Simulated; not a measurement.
# NZnLi, a composed functional: a self-consistent calculation at fixed positions

Program: an electronic-structure code (development build), plane waves with its own PAW datasets. The cell is disordered. It was generated, and needn't be a real material.

## Input

Lengths are in Å, energies in eV and positions fractional. Keys for the starting density, mixing and convergence are left out.

```yaml
crystal:
  lattice:
    - [2.740444, 0.166253, 0.157948]
    - [-0.510124, 3.710577, -0.15551]
    - [-0.095685, 0.302699, 2.817836]
  atoms:
    - { symbol: "N", position: [0.11006, 0.99715, 0.88809] }
    - { symbol: Zn, position: [0.564115, 0.61507, 0.856397] }
    - { symbol: Li, position: [0.638752, 0.136487, 0.384671] }
kpoints:
  mp_grid: { grid: [7, 5, 6], shift: [0.5, 0.0, 0.5] }
magnetization:
  spin_polarized: false
scf:
  occupations: { method: cold, width: 0.016 }
  lower_state_search: "off"
hamiltonian:
  pseudopotentials: { kind: paw }
  xc: { exchange: r2scan, correlation: pbesol }
basis:
  ecutwfc: 500
```

## Result

- Free energy: -3920.6807 eV per cell, -1306.8936 eV per atom (its zero depends on the PAW datasets)
- Energy extrapolated to zero smearing: -3920.6807 eV per cell
- Valence electrons: 20
- k-points at the start of the run: 105
- Spin: not polarised

Electrons near each atom are the smooth valence density's integral over a sphere (radii in Å: N 1.02, Zn 1.40, Li 1.40). The spheres may overlap, only waves up to 11 Å⁻¹ are summed, and the values aren't ionic charges.

| Atom | Electrons |
|---|---|
| N 1 | 4.81 |
| Zn 2 | 11.61 |
| Li 3 | 3.96 |

Long-wave Fourier components of the smooth valence density, as the integral over the cell of the density times exp(-iG·r), in electrons:

| h k l | d, Å | Re | Im |
|---|---|---|---|
| 0 1 0 | 3.728 | -1.49 | 4.61 |
| 0 0 1 | 2.827 | 6.19 | 7.31 |
| 1 0 0 | 2.740 | -6.02 | 2.46 |
| 0 1 1 | 2.334 | -6.76 | 0.63 |
| 1 -1 0 | 2.298 | 7.08 | 0.59 |
| 0 1 -1 | 2.179 | 2.18 | 6.96 |
| 1 1 0 | 2.127 | 4.93 | -5.94 |
| 1 0 1 | 2.003 | -2.18 | -3.27 |
| 1 0 -1 | 1.933 | -1.35 | 2.76 |
| 0 2 0 | 1.864 | 2.37 | -7.39 |
| 1 -1 -1 | 1.796 | 6.17 | -5.72 |
| 1 -1 1 | 1.771 | 4.56 | 6.33 |
| 1 1 1 | 1.759 | 7.87 | -2.39 |
| 1 1 -1 | 1.647 | -3.15 | -6.96 |

This state isn't known to be the ground state.
